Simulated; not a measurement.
# Si2Ca2, PBE: a self-consistent calculation at fixed positions

Program: an electronic-structure code (development build), plane waves with its own PAW datasets. The cell is strained, with displaced atoms. It was generated, and needn't be a real material.

## Input

Lengths are in Å, energies in eV and positions fractional. Keys for the starting density, mixing and convergence are left out.

```yaml
crystal:
  lattice:
    - [-4.011878, 0.016721, -0.01006]
    - [0.019629, -4.692461, 0.003648]
    - [0.004073, 2.34194, 5.471615]
  atoms:
    - { symbol: Si, position: [0.766128, 0.065195, 0.141795] }
    - { symbol: Si, position: [0.254539, 0.922312, 0.869901] }
    - { symbol: Ca, position: [0.741948, 0.364498, 0.726165] }
    - { symbol: Ca, position: [0.238168, 0.645539, 0.284088] }
kpoints:
  mp_grid: { grid: [5, 4, 4], shift: [0.5, 0.0, 0.5] }
magnetization:
  spin_polarized: false
scf:
  occupations: { method: gaussian, width: 0.1938 }
  lower_state_search: "off"
hamiltonian:
  pseudopotentials: { kind: paw }
  xc: pbe
basis:
  ecutwfc: 420
```

## Result

- Free energy: -4907.4023 eV per cell, -1226.8506 eV per atom (its zero depends on the PAW datasets)
- Energy extrapolated to zero smearing: -4907.3845 eV per cell
- Valence electrons: 28
- k-points at the start of the run: 40
- Spin: not polarised

Electrons near each atom are the smooth valence density's integral over a sphere (radii in Å: Si 1.40, Ca 1.40). The spheres may overlap, only waves up to 11 Å⁻¹ are summed, and the values aren't ionic charges.

| Atom | Electrons |
|---|---|
| Si 1 | 3.24 |
| Si 2 | 3.24 |
| Ca 3 | 8.42 |
| Ca 4 | 8.42 |

Long-wave Fourier components of the smooth valence density, as its integral over the cell times exp(-iG·r), in electrons:

| h k l | d, Å | Re | Im |
|---|---|---|---|
| 0 0 1 | 5.473 | 0.82 | -0.04 |
| 0 1 0 | 4.315 | -5.16 | 0.45 |
| 0 1 -1 | 4.310 | -5.24 | 0.31 |
| 1 0 0 | 4.012 | 0.32 | 0.00 |
| 1 0 -1 | 3.244 | 9.47 | 1.17 |
| 1 0 1 | 3.228 | -9.44 | -0.59 |
| 1 -1 0 | 2.952 | -9.44 | -0.71 |
| 1 -1 1 | 2.945 | 9.23 | 0.38 |
| 1 1 -1 | 2.928 | -9.19 | -0.54 |
| 1 1 0 | 2.924 | 9.35 | 0.23 |
| 0 1 1 | 2.883 | 9.91 | -0.60 |
| 0 1 -2 | 2.878 | 9.92 | 0.38 |
| 0 0 2 | 2.737 | -10.0 | 0.65 |
| 1 -1 -1 | 2.351 | -4.74 | -0.48 |

This state isn't known to be the ground state.
